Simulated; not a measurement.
# RhGa2Li, HSE06 with spin-orbit coupling: a self-consistent calculation at fixed positions

Program: an electronic-structure code (development build), plane waves with its own PAW datasets. The cell is strained, with displaced atoms. It was generated, and needn't be a real material.

## Input

Lengths are in Å, energies in eV and positions fractional. Keys for the starting density, mixing and convergence are left out.

```yaml
crystal:
  lattice:
    - [0.089827, 3.002538, 2.992065]
    - [3.142945, 0.096692, 2.985201]
    - [3.266715, 3.119444, -0.027078]
  atoms:
    - { symbol: Rh, position: [0.977126, 0.07662, 0.952006] }
    - { symbol: Ga, position: [0.257093, 0.280265, 0.250457] }
    - { symbol: Ga, position: [0.816395, 0.742269, 0.712141] }
    - { symbol: Li, position: [0.540279, 0.514851, 0.486776] }
kpoints:
  mp_grid: { grid: [3, 3, 3], shift: [0, 0, 0] }
magnetization:
  noncollinear: true
  spin_orbit: true
scf:
  occupations: { method: fermi_dirac }
hamiltonian:
  pseudopotentials: { kind: paw_fr }
  xc: hse06
basis:
  ecutwfc: 420
```

## Result

The hybrid ran on the mesh above. Its free energy and density were then corrected to a 5×5×5 mesh, by adding the change that a PBE run showed between the two meshes.

- Free energy: -14176.3467 eV per cell, -3544.0867 eV per atom (its zero depends on the PAW datasets)
- Valence electrons: 46
- k-points at the start of the run: 14
- Spin: spinor wavefunctions, with every site's spin moment under 0.01 μB

Electrons near each atom are the smooth valence density's integral over a sphere (radii in Å: Rh 1.40, Ga 1.40, Li 1.40). The spheres may overlap, only waves up to 11 Å⁻¹ are summed, and the values aren't ionic charges.

| Atom | Electrons |
|---|---|
| Rh 1 | 16.51 |
| Ga 2 | 12.11 |
| Ga 3 | 12.19 |
| Li 4 | 3.10 |

Long-wave Fourier components of the smooth valence density, as its integral over the cell times exp(-iG·r), in electrons:

| h k l | d, Å | Re | Im |
|---|---|---|---|
| 0 0 1 | 3.628 | 7.36 | 3.25 |
| 1 1 1 | 3.586 | 11.3 | -0.07 |
| 1 0 0 | 3.452 | 13.4 | 1.46 |
| 0 1 0 | 3.442 | 6.24 | -5.26 |
| 0 1 1 | 3.154 | -5.08 | -2.91 |
| 1 0 1 | 3.007 | -6.43 | 6.44 |
| 1 1 0 | 3.002 | -5.34 | 1.15 |
| 1 1 2 | 2.256 | 24.0 | 0.77 |
| 1 0 -1 | 2.186 | 22.1 | -6.54 |
| 1 2 1 | 2.163 | 21.9 | -7.85 |
| 0 1 -1 | 2.131 | 20.9 | -8.08 |
| 2 1 1 | 2.118 | 21.6 | -5.80 |
| 1 -1 0 | 2.105 | 20.8 | 1.73 |
| 0 1 2 | 1.929 | 9.46 | 1.39 |

This state isn't known to be the ground state.
